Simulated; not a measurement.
# Si2Pr, a composed functional: a self-consistent calculation at fixed positions

Program: an electronic-structure code (development build), plane waves with its own PAW datasets. The cell is a known structure type with other elements put in, at an estimated volume. It was generated, and needn't be a real material.

## Input

Lengths are in Å, energies in eV and positions fractional. Keys for the starting density, mixing and convergence are left out.

```yaml
crystal:
  lattice:
    - [3.863431, 0.0, 0.0]
    - [-1.931716, 3.345835, 0.0]
    - [0.0, 0.0, 4.173332]
  atoms:
    - { symbol: Si, position: [0.3333, 0.6667, 0.5] }
    - { symbol: Si, position: [0.6666, 0.3333, 0.5] }
    - { symbol: Pr, position: [0.0, 0.0, 0.0] }
kpoints:
  mp_grid: { grid: [5, 5, 4], shift: [0.0, 0.0, 0.5] }
magnetization:
  spin_polarized: false
scf:
  occupations: { method: fermi_dirac }
  lower_state_search: "off"
hamiltonian:
  pseudopotentials: { kind: paw }
  xc: { exchange: { pbe: 0.72, rpbe: 0.28 }, correlation: pbesol }
basis:
  ecutwfc: 420
```

## Result

- Free energy: -8227.6806 eV per cell, -2742.5602 eV per atom (its zero depends on the PAW datasets)
- Energy extrapolated to zero smearing: -8227.5244 eV per cell
- Valence electrons: 21
- k-points at the start of the run: 18
- Spin: not polarised

Electrons near each atom are the smooth valence density's integral over a sphere (radii in Å: Si 1.40, Pr 1.40). The spheres may overlap, only waves up to 11 Å⁻¹ are summed, and the values aren't ionic charges.

| Atom | Electrons |
|---|---|
| Si 1 | 3.94 |
| Si 2 | 3.94 |
| Pr 3 | 10.58 |

Long-wave Fourier components of the smooth valence density, as the integral over the cell of the density times exp(-iG·r), in electrons:

| h k l | d, Å | Re | Im |
|---|---|---|---|
| 0 0 1 | 4.173 | 3.93 | 0.00 |
| 0 1 0 | 3.346 | 5.00 | 0.00 |
| 1 -1 0 | 3.346 | 5.00 | 0.00 |
| 1 0 0 | 3.346 | 5.00 | 0.00 |
| 0 1 1 | 2.611 | 5.10 | 0.00 |
| 0 1 -1 | 2.611 | 5.10 | 0.00 |
| 1 0 1 | 2.611 | 5.10 | 0.00 |
| 1 0 -1 | 2.611 | 5.10 | 0.00 |
| 1 -1 1 | 2.611 | 5.10 | 0.00 |
| 1 -1 -1 | 2.611 | 5.10 | 0.00 |
| 0 0 2 | 2.087 | 2.87 | 0.00 |
| 1 1 0 | 1.932 | 2.07 | 0.00 |
| 1 -2 0 | 1.932 | 2.07 | 0.00 |
| 2 -1 0 | 1.932 | 2.07 | 0.00 |

This state isn't known to be the ground state. Spin polarisation was switched off, and a magnetic state may lie much lower.
